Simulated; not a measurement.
# Ba2CoO6W, r2SCAN: a self-consistent calculation at fixed positions

Program: an electronic-structure code (development build), plane waves with its own PAW datasets. The cell matches entry 1534374 of the Crystallography Open Database, at 1.003 times its volume per atom.

## Input

Lengths are in Å, energies in eV and positions fractional. Keys for the starting density, mixing and convergence are left out.

```yaml
crystal:
  lattice:
    - [0.0, 4.055958, 4.055958]
    - [4.055958, 0.0, 4.055958]
    - [4.055958, 4.055958, 0.0]
  atoms:
    - { symbol: Ba, position: [0.25, 0.25, 0.25] }
    - { symbol: Ba, position: [0.75, 0.75, 0.75] }
    - { symbol: Co, position: [0.0, 0.0, 0.0] }
    - { symbol: O, position: [0.738, 0.262, 0.262] }
    - { symbol: O, position: [0.262, 0.738, 0.262] }
    - { symbol: O, position: [0.262, 0.738, 0.738] }
    - { symbol: O, position: [0.738, 0.262, 0.738] }
    - { symbol: O, position: [0.262, 0.262, 0.738] }
    - { symbol: O, position: [0.738, 0.738, 0.262] }
    - { symbol: W, position: [0.5, 0.5, 0.5] }
kpoints:
  mp_grid: { grid: [4, 4, 4], shift: [0.0, 0.0, 0.0] }
magnetization:
  spin_polarized: false
scf:
  occupations: { method: fermi_dirac }
  lower_state_search: "off"
hamiltonian:
  pseudopotentials: { kind: paw }
  xc: r2scan
basis:
  ecutwfc: 500
```

## Result

- Free energy: -30878.3725 eV per cell, -3087.8373 eV per atom (its zero depends on the PAW datasets)
- Energy extrapolated to zero smearing: -30878.3001 eV per cell
- Valence electrons: 87
- k-points at the start of the run: 8
- Spin: not polarised

Electrons near each atom are the smooth valence density's integral over a sphere (radii in Å: Ba 1.40, Co 1.39, O 0.95, W 1.40). The spheres may overlap, only waves up to 11 Å⁻¹ are summed, and the values aren't ionic charges.

| Atom | Electrons |
|---|---|
| Ba 1 | 7.41 |
| Ba 2 | 7.41 |
| Co 3 | 16.42 |
| O 4 | 5.76 |
| O 5 | 5.76 |
| O 6 | 5.76 |
| O 7 | 5.76 |
| O 8 | 5.76 |
| O 9 | 5.76 |
| W 10 | 13.44 |

Long-wave Fourier components of the smooth valence density, as its integral over the cell times exp(-iG·r), in electrons:

| h k l | d, Å | Re | Im |
|---|---|---|---|
| 0 0 1 | 4.683 | 2.07 | 0.00 |
| 0 1 0 | 4.683 | 2.07 | 0.00 |
| 1 0 0 | 4.683 | 2.07 | 0.00 |
| 1 1 1 | 4.683 | 2.07 | 0.00 |
| 0 1 1 | 4.056 | 23.2 | 0.00 |
| 1 0 1 | 4.056 | 23.2 | 0.00 |
| 1 1 0 | 4.056 | 23.2 | 0.00 |
| 0 1 -1 | 2.868 | 16.6 | 0.00 |
| 1 0 -1 | 2.868 | 16.6 | 0.00 |
| 1 1 2 | 2.868 | 16.6 | 0.00 |
| 1 2 1 | 2.868 | 16.6 | 0.00 |
| 1 -1 0 | 2.868 | 16.6 | 0.00 |
| 2 1 1 | 2.868 | 16.6 | 0.00 |
| 1 2 2 | 2.446 | 6.24 | 0.00 |

This state isn't known to be the ground state.
